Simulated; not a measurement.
# Se2Ga4, PBE: a self-consistent calculation at fixed positions

Program: an electronic-structure code (development build), plane waves with its own PAW datasets. The cell is a known structure type with other elements put in, then strained and with its atoms displaced. It was generated, and needn't be a real material.

## Input

Lengths are in Å, energies in eV and positions fractional. Keys for the starting density, mixing and convergence are left out.

```yaml
crystal:
  lattice:
    - [4.652086, -0.017286, -0.032715]
    - [-2.341014, 3.958896, 0.063044]
    - [-0.052594, 0.086667, 7.63911]
  atoms:
    - { symbol: Se, position: [0.964654, 0.982208, 0.253332] }
    - { symbol: Se, position: [0.05276, 0.013569, 0.736243] }
    - { symbol: Ga, position: [0.366031, 0.669527, 0.447182] }
    - { symbol: Ga, position: [0.669019, 0.346864, 0.939401] }
    - { symbol: Ga, position: [0.395842, 0.694472, 0.079694] }
    - { symbol: Ga, position: [0.665774, 0.352005, 0.531044] }
kpoints:
  mp_grid: { grid: [5, 5, 3], shift: [0.0, 0.0, 0.0] }
magnetization:
  spin_polarized: false
scf:
  occupations: { method: gaussian, width: 0.0327 }
  lower_state_search: "off"
hamiltonian:
  pseudopotentials: { kind: paw }
  xc: pbe
basis:
  ecutwfc: 420
```

## Result

- Free energy: -26070.2955 eV per cell, -4345.0493 eV per atom (its zero depends on the PAW datasets)
- Energy extrapolated to zero smearing: -26070.2951 eV per cell
- Valence electrons: 84
- k-points at the start of the run: 38
- Spin: not polarised

Electrons near each atom are the smooth valence density's integral over a sphere (radii in Å: Se 1.40, Ga 1.40). The spheres may overlap, only waves up to 11 Å⁻¹ are summed, and the values aren't ionic charges.

| Atom | Electrons |
|---|---|
| Se 1 | 14.87 |
| Se 2 | 14.79 |
| Ga 3 | 11.75 |
| Ga 4 | 11.63 |
| Ga 5 | 11.75 |
| Ga 6 | 11.71 |

Long-wave Fourier components of the smooth valence density, as its integral over the cell times exp(-iG·r), in electrons:

| h k l | d, Å | Re | Im |
|---|---|---|---|
| 0 0 1 | 7.637 | -3.06 | -2.94 |
| 1 -1 0 | 4.021 | 9.97 | -0.87 |
| 1 0 0 | 3.996 | -0.80 | 2.57 |
| 0 1 0 | 3.949 | 4.72 | 2.33 |
| 0 0 2 | 3.818 | 5.54 | -0.77 |
| 1 -1 -1 | 3.593 | -17.9 | 0.54 |
| 0 1 1 | 3.542 | 14.8 | 0.23 |
| 1 0 -1 | 3.541 | 2.02 | -1.14 |
| 1 0 1 | 3.540 | -4.89 | 4.31 |
| 1 -1 1 | 3.524 | 15.6 | 0.17 |
| 0 1 -1 | 3.475 | -13.1 | 0.33 |
| 1 -1 -2 | 2.802 | -33.5 | 1.40 |
| 0 1 2 | 2.777 | -29.4 | -4.39 |
| 1 0 -2 | 2.761 | -31.4 | 5.73 |

This state isn't known to be the ground state.
